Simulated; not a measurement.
# NiO, PBE +U: a self-consistent calculation at fixed positions

Program: an electronic-structure code (development build), plane waves with its own PAW datasets. The cell is a known structure type with other elements put in, at an estimated volume. It was generated, and needn't be a real material.

## Input

Lengths are in Å, energies in eV and positions fractional. Keys for the starting density, mixing and convergence are left out.

```yaml
crystal:
  lattice:
    - [0.0, 2.13006627, 2.13006627]
    - [2.13006627, 0.0, 2.13006627]
    - [2.13006627, 2.13006627, 0.0]
  atoms:
    - { symbol: Ni, position: [0.0, 0.0, 0.0], spin: 2.0 }
    - { symbol: O, position: [0.5, 0.5, 0.5] }
kpoints:
  mp_grid: { grid: [7, 7, 7], shift: [0.0, 0.0, 0.0] }
magnetization:
  spin_polarized: true
scf:
  occupations: { method: fermi_dirac }
hamiltonian:
  pseudopotentials: { kind: paw }
  xc: pbe
  hubbard:
    projectors: all-electron-ortho-atomic
    sites: [{ species: Ni, l: d, u_eff: 2.51 }]
basis:
  ecutwfc: 420
```

## Result

- Free energy: -6405.2252 eV per cell, -3202.6126 eV per atom (its zero depends on the PAW datasets)
- Energy extrapolated to zero smearing: -6405.2247 eV per cell
- Valence electrons: 24
- k-points at the start of the run: 20
- Spin: collinear
- Total spin moment of the cell: about 2.0 μB

Electrons near each atom are the smooth valence density's integral over a sphere (radii in Å: Ni 1.38, O 0.95). The spheres may overlap, only waves up to 11 Å⁻¹ are summed, and the values aren't ionic charges. The spin moments are the program's own, from other spheres that don't overlap.

| Atom | Electrons | Spin moment, μB |
|---|---|---|
| Ni 1 | 17.37 | 1.65 |
| O 2 | 5.66 | 0.28 |

Eigenvalues of the Hubbard occupation matrices (spin up; spin down):

- Ni 1 3d: 1.00 1.00 1.00 1.00 1.00; 0.17 0.17 1.00 1.00 1.00

Long-wave Fourier components of the smooth valence density, as its integral over the cell times exp(-iG·r), in electrons:

| h k l | d, Å | Re | Im |
|---|---|---|---|
| 0 0 1 | 2.460 | 8.29 | 0.00 |
| 0 1 0 | 2.460 | 8.29 | 0.00 |
| 1 0 0 | 2.460 | 8.29 | 0.00 |
| 1 1 1 | 2.460 | 8.29 | 0.00 |
| 0 1 1 | 2.130 | 14.2 | 0.00 |
| 1 0 1 | 2.130 | 14.2 | 0.00 |
| 1 1 0 | 2.130 | 14.2 | 0.00 |
| 0 1 -1 | 1.506 | 9.72 | 0.00 |
| 1 0 -1 | 1.506 | 9.72 | 0.00 |
| 1 1 2 | 1.506 | 9.72 | 0.00 |
| 1 -1 0 | 1.506 | 9.72 | 0.00 |
| 1 2 1 | 1.506 | 9.72 | 0.00 |
| 2 1 1 | 1.506 | 9.72 | 0.00 |
| 0 1 2 | 1.284 | 5.14 | 0.00 |

This state isn't known to be the ground state.
